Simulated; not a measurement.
# In2Au2, a composed functional: a self-consistent calculation at fixed positions

Program: an electronic-structure code (development build), plane waves with its own PAW datasets. The cell is a known structure type with other elements put in, then strained and with its atoms displaced. It was generated, and needn't be a real material.

## Input

Lengths are in Å, energies in eV and positions fractional. Keys for the starting density, mixing and convergence are left out.

```yaml
crystal:
  lattice:
    - [-0.143965, 3.527022, 3.558046]
    - [3.284902, -0.088345, 3.502425]
    - [3.197226, 3.383726, -0.000669]
  atoms:
    - { symbol: In, position: [0.009567, 0.966295, 0.997808] }
    - { symbol: Au, position: [0.273307, 0.255366, 0.263043] }
    - { symbol: Au, position: [0.726707, 0.765671, 0.775616] }
    - { symbol: In, position: [0.554733, 0.476647, 0.444969] }
kpoints:
  mp_grid: { grid: [5, 5, 5], shift: [0.0, 0.5, 0.5] }
magnetization:
  spin_polarized: false
scf:
  occupations: { method: fermi_dirac }
  lower_state_search: "off"
hamiltonian:
  pseudopotentials: { kind: paw }
  xc:
    exchange: { pbe: { weight: 1.0, kappa: 0.957, mu: 0.1079 } }
    correlation: lda
basis:
  ecutwfc: 420
```

## Result

- Free energy: -37234.8675 eV per cell, -9308.7169 eV per atom (its zero depends on the PAW datasets)
- Energy extrapolated to zero smearing: -37234.8474 eV per cell
- Valence electrons: 64
- k-points at the start of the run: 63
- Spin: not polarised

Electrons near each atom are the smooth valence density's integral over a sphere (radii in Å: In 1.40, Au 1.40). The spheres may overlap, only waves up to 11 Å⁻¹ are summed, and the values aren't ionic charges.

| Atom | Electrons |
|---|---|
| In 1 | 11.48 |
| Au 2 | 17.88 |
| Au 3 | 17.91 |
| In 4 | 11.53 |

Long-wave Fourier components of the smooth valence density, as its integral over the cell times exp(-iG·r), in electrons:

| h k l | d, Å | Re | Im |
|---|---|---|---|
| 1 0 0 | 4.110 | -3.70 | 2.60 |
| 0 1 0 | 4.024 | 0.81 | 0.53 |
| 0 0 1 | 3.885 | 1.65 | -3.10 |
| 1 1 1 | 3.880 | 2.04 | -0.24 |
| 1 1 0 | 3.530 | -9.52 | 1.37 |
| 1 0 1 | 3.493 | -9.08 | 2.83 |
| 0 1 1 | 3.307 | -9.73 | 10.5 |
| 2 1 1 | 2.502 | 31.1 | -4.13 |
| 1 -1 0 | 2.487 | 30.5 | -3.36 |
| 0 1 -1 | 2.465 | 31.2 | 1.07 |
| 1 0 -1 | 2.433 | 29.1 | -2.07 |
| 1 2 1 | 2.395 | 29.1 | -0.71 |
| 1 1 2 | 2.324 | 27.6 | -1.66 |
| 2 0 1 | 2.151 | 4.20 | 0.72 |

This state isn't known to be the ground state.
